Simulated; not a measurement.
# SmHg, a composed functional: a self-consistent calculation at fixed positions

Program: an electronic-structure code (development build), plane waves with its own PAW datasets. The cell is a known structure type with other elements put in, at an estimated volume. It was generated, and needn't be a real material.

## Input

Lengths are in Å, energies in eV and positions fractional. Keys for the starting density, mixing and convergence are left out.

```yaml
crystal:
  lattice:
    - [3.812544, 0.0, 0.0]
    - [0.0, 3.812544, 0.0]
    - [0.0, 0.0, 3.812544]
  atoms:
    - { symbol: Sm, position: [0.5, 0.5, 0.5] }
    - { symbol: Hg, position: [0.0, 0.0, 0.0] }
kpoints:
  mp_grid: { grid: [5, 5, 5], shift: [0.5, 0.5, 0.5] }
magnetization:
  spin_polarized: false
scf:
  occupations: { method: gaussian, width: 0.0666 }
  lower_state_search: "off"
hamiltonian:
  pseudopotentials: { kind: paw }
  xc: { exchange: { rpbe: 0.38, pbe: 0.62 }, correlation: pbesol }
basis:
  ecutwfc: 420
```

## Result

- Free energy: -22091.5170 eV per cell, -11045.7585 eV per atom (its zero depends on the PAW datasets)
- Energy extrapolated to zero smearing: -22091.4462 eV per cell
- Valence electrons: 36
- k-points at the start of the run: 10
- Spin: not polarised

Electrons near each atom are the smooth valence density's integral over a sphere (radii in Å: Sm 1.40, Hg 1.40). The spheres may overlap, only waves up to 11 Å⁻¹ are summed, and the values aren't ionic charges.

| Atom | Electrons |
|---|---|
| Sm 1 | 13.68 |
| Hg 2 | 18.66 |

Long-wave Fourier components of the smooth valence density, as its integral over the cell times exp(-iG·r), in electrons:

| h k l | d, Å | Re | Im |
|---|---|---|---|
| 0 0 1 | 3.812 | 4.26 | 0.00 |
| 0 1 0 | 3.812 | 4.26 | 0.00 |
| 1 0 0 | 3.812 | 4.26 | 0.00 |
| 0 1 1 | 2.696 | 19.1 | 0.00 |
| 0 1 -1 | 2.696 | 19.1 | 0.00 |
| 1 0 1 | 2.696 | 19.1 | 0.00 |
| 1 0 -1 | 2.696 | 19.1 | 0.00 |
| 1 1 0 | 2.696 | 19.1 | 0.00 |
| 1 -1 0 | 2.696 | 19.1 | 0.00 |
| 1 1 1 | 2.201 | 2.74 | 0.00 |
| 1 1 -1 | 2.201 | 2.74 | 0.00 |
| 1 -1 1 | 2.201 | 2.74 | 0.00 |
| 1 -1 -1 | 2.201 | 2.74 | 0.00 |
| 0 0 2 | 1.906 | 11.8 | 0.00 |

A later search on this cell and these settings reached a state 112 meV per atom lower, so the state above isn't the ground state.
